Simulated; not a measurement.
# Sr4Cd2As3P, a composed functional: a self-consistent calculation at fixed positions

Program: an electronic-structure code (development build), plane waves with its own PAW datasets. The cell is a crystal's, with a point defect. It was generated, and needn't be a real material.

## Input

Lengths are in Å, energies in eV and positions fractional. Keys for the starting density, mixing and convergence are left out.

```yaml
crystal:
  lattice:
    - [4.28682, -0.012848, 0.029918]
    - [2.167835, -8.378066, -0.067616]
    - [-0.051065, -0.074139, -7.462175]
  atoms:
    - { symbol: Sr, position: [0.346624, 0.392609, 0.397645] }
    - { symbol: Sr, position: [0.681928, 0.588264, 0.885705] }
    - { symbol: Sr, position: [0.426938, 0.10099, 0.756076] }
    - { symbol: Sr, position: [0.522075, 0.925169, 0.22166] }
    - { symbol: Cd, position: [0.125799, 0.825858, 0.55203] }
    - { symbol: Cd, position: [0.923632, 0.206158, 0.138791] }
    - { symbol: As, position: [0.128416, 0.874614, 0.964116] }
    - { symbol: P, position: [0.907998, 0.11064, 0.41578] }
    - { symbol: As, position: [0.348094, 0.311948, 0.961125] }
    - { symbol: As, position: [0.713051, 0.626589, 0.471209] }
kpoints:
  mp_grid: { grid: [4, 2, 3], shift: [0.5, 0.5, 0.5] }
magnetization:
  spin_polarized: false
scf:
  occupations: { method: cold, width: 0.0192 }
  lower_state_search: "off"
hamiltonian:
  pseudopotentials: { kind: paw }
  xc: { exchange: { pbe: 0.89, slater: 0.11 }, correlation: pbe }
basis:
  ecutwfc: 420
```

## Result

- Free energy: -45866.6391 eV per cell, -4586.6639 eV per atom (its zero depends on the PAW datasets)
- Energy extrapolated to zero smearing: -45866.6391 eV per cell
- Valence electrons: 130
- k-points at the start of the run: 12
- Spin: not polarised

Electrons near each atom are the smooth valence density's integral over a sphere (radii in Å: Sr 1.40, Cd 1.40, As 1.40, P 1.39). The spheres may overlap, only waves up to 11 Å⁻¹ are summed, and the values aren't ionic charges.

| Atom | Electrons |
|---|---|
| Sr 1 | 8.08 |
| Sr 2 | 8.03 |
| Sr 3 | 8.30 |
| Sr 4 | 8.22 |
| Cd 5 | 18.75 |
| Cd 6 | 19.06 |
| As 7 | 14.13 |
| P 8 | 4.76 |
| As 9 | 14.35 |
| As 10 | 14.10 |

Long-wave Fourier components of the smooth valence density, as its integral over the cell times exp(-iG·r), in electrons:

| h k l | d, Å | Re | Im |
|---|---|---|---|
| 0 1 0 | 8.370 | 12.6 | 0.80 |
| 0 0 1 | 7.460 | 5.54 | -5.84 |
| 0 1 1 | 5.625 | -6.56 | -29.6 |
| 0 1 -1 | 5.515 | 21.8 | -27.0 |
| 0 2 0 | 4.185 | -21.4 | 9.72 |
| 1 1 0 | 4.159 | 14.9 | -8.38 |
| 1 0 0 | 4.146 | 8.32 | -10.5 |
| 0 0 2 | 3.730 | 33.3 | 2.40 |
| 0 2 1 | 3.681 | -7.73 | 12.3 |
| 1 0 -1 | 3.653 | -12.6 | -0.60 |
| 1 1 -1 | 3.646 | 10.2 | 1.60 |
| 0 2 -1 | 3.619 | -5.25 | 3.90 |
| 1 1 1 | 3.619 | -9.10 | -4.39 |
| 1 0 1 | 3.596 | 12.7 | -13.4 |

This state isn't known to be the ground state.
